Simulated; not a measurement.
# TbGe2Pd2, RPBE: a self-consistent calculation at fixed positions

Program: an electronic-structure code (development build), plane waves with its own PAW datasets. The cell is a known structure type with other elements put in, at an estimated volume. It was generated, and needn't be a real material.

## Input

Lengths are in Å, energies in eV and positions fractional. Keys for the starting density, mixing and convergence are left out.

```yaml
crystal:
  lattice:
    - [0.0, 4.14723, 0.0]
    - [4.14723, 0.0, 0.0]
    - [2.073615, 2.073615, -4.952799]
  atoms:
    - { symbol: Tb, position: [0.0, 0.0, 0.0] }
    - { symbol: Ge, position: [0.385, 0.385, 0.23] }
    - { symbol: Ge, position: [0.615, 0.615, 0.77] }
    - { symbol: Pd, position: [0.75, 0.25, 0.5] }
    - { symbol: Pd, position: [0.25, 0.75, 0.5] }
kpoints:
  mp_grid: { grid: [5, 5, 4], shift: [0.0, 0.0, 0.0] }
magnetization:
  spin_polarized: false
scf:
  occupations: { method: methfessel_paxton, width: 0.1391 }
  lower_state_search: "off"
hamiltonian:
  pseudopotentials: { kind: paw }
  xc: rpbe
basis:
  ecutwfc: 420
```

## Result

- Free energy: -32515.0475 eV per cell, -6503.0095 eV per atom (its zero depends on the PAW datasets)
- Energy extrapolated to zero smearing: -32515.0392 eV per cell
- Valence electrons: 83
- k-points at the start of the run: 33
- Spin: not polarised

Electrons near each atom are the smooth valence density's integral over a sphere (radii in Å: Tb 1.40, Ge 1.40, Pd 1.40). The spheres may overlap, only waves up to 11 Å⁻¹ are summed, and the values aren't ionic charges.

| Atom | Electrons |
|---|---|
| Tb 1 | 16.93 |
| Ge 2 | 13.43 |
| Ge 3 | 13.43 |
| Pd 4 | 17.60 |
| Pd 5 | 17.60 |

Long-wave Fourier components of the smooth valence density, as its integral over the cell times exp(-iG·r), in electrons:

| h k l | d, Å | Re | Im |
|---|---|---|---|
| 0 0 1 | 4.953 | -12.0 | 0.00 |
| 0 1 0 | 3.825 | -2.74 | 0.00 |
| 0 1 1 | 3.825 | -2.74 | 0.00 |
| 1 0 0 | 3.825 | -2.74 | 0.00 |
| 1 0 1 | 3.825 | -2.74 | 0.00 |
| 1 1 1 | 2.933 | 7.59 | 0.00 |
| 1 -1 0 | 2.933 | 7.59 | 0.00 |
| 0 1 2 | 2.583 | 20.1 | 0.00 |
| 0 1 -1 | 2.583 | 20.1 | 0.00 |
| 1 0 2 | 2.583 | 20.1 | 0.00 |
| 1 0 -1 | 2.583 | 20.1 | 0.00 |
| 1 1 0 | 2.523 | 32.1 | 0.00 |
| 1 1 2 | 2.523 | 32.1 | 0.00 |
| 1 -1 1 | 2.523 | 32.1 | 0.00 |

A later search on this cell and these settings reached a state 15 meV per atom lower, so the state above isn't the ground state.
